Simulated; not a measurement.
# N2CeW, CAM-B3LYP: a self-consistent calculation at fixed positions

Program: an electronic-structure code (development build), plane waves with its own PAW datasets. The cell is a known structure type with other elements put in, at an estimated volume. It was generated, and needn't be a real material.

## Input

Lengths are in Å, energies in eV and positions fractional. Keys for the starting density, mixing and convergence are left out.

```yaml
crystal:
  lattice:
    - [1.65719, 2.870336, 0.0]
    - [-1.65719, 2.870336, 0.0]
    - [-1.65719, 0.956776, 5.477906]
  atoms:
    - { symbol: "N", position: [0.2361, 0.5278, 0.7083] }
    - { symbol: "N", position: [0.7639, 0.4722, 0.2917] }
    - { symbol: Ce, position: [0.5, 0.0, 0.5] }
    - { symbol: W, position: [0.0, 0.0, 0.0] }
kpoints:
  mp_grid: { grid: [4, 4, 2], shift: [0, 0, 0] }
magnetization:
  spin_polarized: false
scf:
  occupations: { method: fermi_dirac, width: 0.026 }
hamiltonian:
  pseudopotentials: { kind: paw }
  xc: cam_b3lyp
basis:
  ecutwfc: 420
```

## Result

The hybrid ran on the mesh above. Its free energy and density were then corrected to a 6×7×4 mesh, by adding the change that a BLYP run showed between the two meshes.

- Free energy: -17781.0260 eV per cell, -4445.2565 eV per atom (its zero depends on the PAW datasets)
- Valence electrons: 36
- k-points at the start of the run: 14
- Spin: not polarised

Electrons near each atom are the smooth valence density's integral over a sphere (radii in Å: N 1.02, Ce 1.40, W 1.40). The spheres may overlap, only waves up to 11 Å⁻¹ are summed, and the values aren't ionic charges.

| Atom | Electrons |
|---|---|
| N 1 | 5.01 |
| N 2 | 5.01 |
| Ce 3 | 9.90 |
| W 4 | 12.00 |

Long-wave Fourier components of the smooth valence density, as its integral over the cell times exp(-iG·r), in electrons:

| h k l | d, Å | Re | Im |
|---|---|---|---|
| 0 0 1 | 5.478 | 0.17 | 0.00 |
| 0 1 1 | 2.828 | 3.24 | 0.00 |
| 1 0 0 | 2.828 | 3.23 | 0.00 |
| 1 1 0 | 2.828 | 3.23 | 0.00 |
| 0 0 2 | 2.739 | 4.86 | 0.00 |
| 1 0 -1 | 2.710 | 3.86 | 0.00 |
| 0 1 0 | 2.710 | 3.85 | 0.00 |
| 1 1 1 | 2.710 | 3.86 | 0.00 |
| 0 1 2 | 2.353 | 12.8 | 0.00 |
| 1 0 1 | 2.353 | 12.8 | 0.00 |
| 1 1 -1 | 2.353 | 12.8 | 0.00 |
| 0 1 -1 | 2.162 | 4.71 | 0.00 |
| 1 0 -2 | 2.162 | 4.73 | 0.00 |
| 1 1 2 | 2.162 | 4.74 | 0.00 |

This state isn't known to be the ground state.
